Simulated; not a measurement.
# Ag2In2Ca, r2SCAN: a self-consistent calculation at fixed positions

Program: an electronic-structure code (development build), plane waves with its own PAW datasets. The cell is a known structure type with other elements put in, at an estimated volume. It was generated, and needn't be a real material.

## Input

Lengths are in Å, energies in eV and positions fractional. Keys for the starting density, mixing and convergence are left out.

```yaml
crystal:
  lattice:
    - [0.0, 4.536712, 0.0]
    - [4.536712, 0.0, 0.0]
    - [2.268356, 2.268356, -5.725896]
  atoms:
    - { symbol: Ag, position: [0.75, 0.25, 0.5] }
    - { symbol: Ag, position: [0.25, 0.75, 0.5] }
    - { symbol: In, position: [0.389, 0.389, 0.222] }
    - { symbol: In, position: [0.611, 0.611, 0.778] }
    - { symbol: Ca, position: [0.0, 0.0, 0.0] }
kpoints:
  mp_grid: { grid: [4, 4, 3], shift: [0.0, 0.0, 0.5] }
magnetization:
  spin_polarized: false
scf:
  occupations: { method: fermi_dirac }
  lower_state_search: "off"
hamiltonian:
  pseudopotentials: { kind: paw }
  xc: r2scan
basis:
  ecutwfc: 500
```

## Result

- Free energy: -28254.2683 eV per cell, -5650.8537 eV per atom (its zero depends on the PAW datasets)
- Energy extrapolated to zero smearing: -28254.2234 eV per cell
- Valence electrons: 74
- k-points at the start of the run: 17
- Spin: not polarised

Electrons near each atom are the smooth valence density's integral over a sphere (radii in Å: Ag 1.40, In 1.40, Ca 1.40). The spheres may overlap, only waves up to 11 Å⁻¹ are summed, and the values aren't ionic charges.

| Atom | Electrons |
|---|---|
| Ag 1 | 18.11 |
| Ag 2 | 18.11 |
| In 3 | 11.66 |
| In 4 | 11.66 |
| Ca 5 | 8.31 |

Long-wave Fourier components of the smooth valence density, as its integral over the cell times exp(-iG·r), in electrons:

| h k l | d, Å | Re | Im |
|---|---|---|---|
| 0 0 1 | 5.726 | -21.7 | 0.00 |
| 0 1 0 | 4.218 | -7.76 | 0.00 |
| 0 1 1 | 4.218 | -7.75 | 0.00 |
| 1 0 0 | 4.218 | -7.76 | 0.00 |
| 1 0 1 | 4.218 | -7.75 | 0.00 |
| 1 1 1 | 3.208 | -4.71 | 0.00 |
| 1 -1 0 | 3.208 | -4.69 | 0.00 |
| 0 1 2 | 2.921 | 12.7 | 0.00 |
| 0 1 -1 | 2.921 | 12.7 | 0.00 |
| 1 0 2 | 2.921 | 12.7 | 0.00 |
| 1 0 -1 | 2.921 | 12.7 | 0.00 |
| 0 0 2 | 2.863 | 16.1 | 0.00 |
| 1 1 0 | 2.799 | 31.6 | 0.00 |
| 1 1 2 | 2.799 | 31.6 | 0.00 |

This state isn't known to be the ground state.
